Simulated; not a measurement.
# S4Tl2Co4, PBE: a self-consistent calculation at fixed positions

Program: an electronic-structure code (development build), plane waves with its own PAW datasets. The cell matches entry 1524706 of the Crystallography Open Database, at 1.000 times its volume per atom.

## Input

Lengths are in Å, energies in eV and positions fractional. Keys for the starting density, mixing and convergence are left out.

```yaml
crystal:
  lattice:
    - [-1.87074449, 1.87074449, 6.47884673]
    - [3.74148898, -3.74148898, 12.95769346]
    - [1.87074449, 1.87074449, -6.47884673]
  atoms:
    - { symbol: S, position: [0.3474, 0.1737, 0.0] }
    - { symbol: S, position: [0.3474, 0.6737, 0.0] }
    - { symbol: S, position: [0.6526, 0.3263, 0.0] }
    - { symbol: S, position: [0.6526, 0.8263, 0.0] }
    - { symbol: Tl, position: [0.0, 0.0, 0.0] }
    - { symbol: Tl, position: [0.0, 0.5, 0.0] }
    - { symbol: Co, position: [0.75, 0.125, 0.5] }
    - { symbol: Co, position: [0.75, 0.625, 0.5] }
    - { symbol: Co, position: [0.25, 0.375, 0.5] }
    - { symbol: Co, position: [0.25, 0.875, 0.5] }
kpoints:
  mp_grid: { grid: [5, 3, 7], shift: [0.5, 0.5, 0.0] }
magnetization:
  spin_polarized: true
scf:
  occupations: { method: fermi_dirac }
hamiltonian:
  pseudopotentials: { kind: paw }
  xc: pbe
basis:
  ecutwfc: 420
```

## Result

- Free energy: -47004.5995 eV per cell, -4700.4600 eV per atom (its zero depends on the PAW datasets)
- Energy extrapolated to zero smearing: -47004.4709 eV per cell
- Valence electrons: 118
- k-points at the start of the run: 53
- Spin: collinear
- Total spin moment of the cell: about 3.6 μB

Electrons near each atom are the smooth valence density's integral over a sphere (radii in Å: S 1.32, Tl 1.40, Co 1.39). The spheres may overlap, only waves up to 11 Å⁻¹ are summed, and the values aren't ionic charges. The spin moments are the program's own, from other spheres that don't overlap.

| Atom | Electrons | Spin moment, μB |
|---|---|---|
| S 1 | 5.53 | 0.04 |
| S 2 | 5.53 | 0.04 |
| S 3 | 5.53 | 0.04 |
| S 4 | 5.53 | 0.04 |
| Tl 5 | 11.23 | 0.02 |
| Tl 6 | 11.23 | 0.02 |
| Co 7 | 17.08 | 0.81 |
| Co 8 | 17.08 | 0.81 |
| Co 9 | 17.08 | 0.81 |
| Co 10 | 17.08 | 0.81 |

Long-wave Fourier components of the smooth valence density, as its integral over the cell times exp(-iG·r), in electrons:

| h k l | d, Å | Re | Im |
|---|---|---|---|
| 1 2 -1 | 6.479 | -47.8 | 0.00 |
| 0 2 0 | 3.595 | 8.58 | 0.00 |
| 0 2 -1 | 3.595 | 8.58 | 0.00 |
| 1 0 0 | 3.595 | 8.58 | 0.00 |
| 1 0 -1 | 3.595 | 8.57 | 0.00 |
| 2 4 -2 | 3.239 | 58.1 | 0.00 |
| 1 4 -2 | 2.828 | 21.8 | 0.00 |
| 1 4 -1 | 2.828 | 21.8 | 0.00 |
| 2 2 -2 | 2.828 | 21.8 | 0.00 |
| 2 2 -1 | 2.828 | 21.8 | 0.00 |
| 0 0 1 | 2.646 | -26.9 | 0.00 |
| 1 -2 0 | 2.646 | -26.9 | 0.00 |
| 0 4 -1 | 2.449 | 53.3 | 0.00 |
| 2 0 -1 | 2.449 | 53.3 | 0.00 |

This state isn't known to be the ground state.
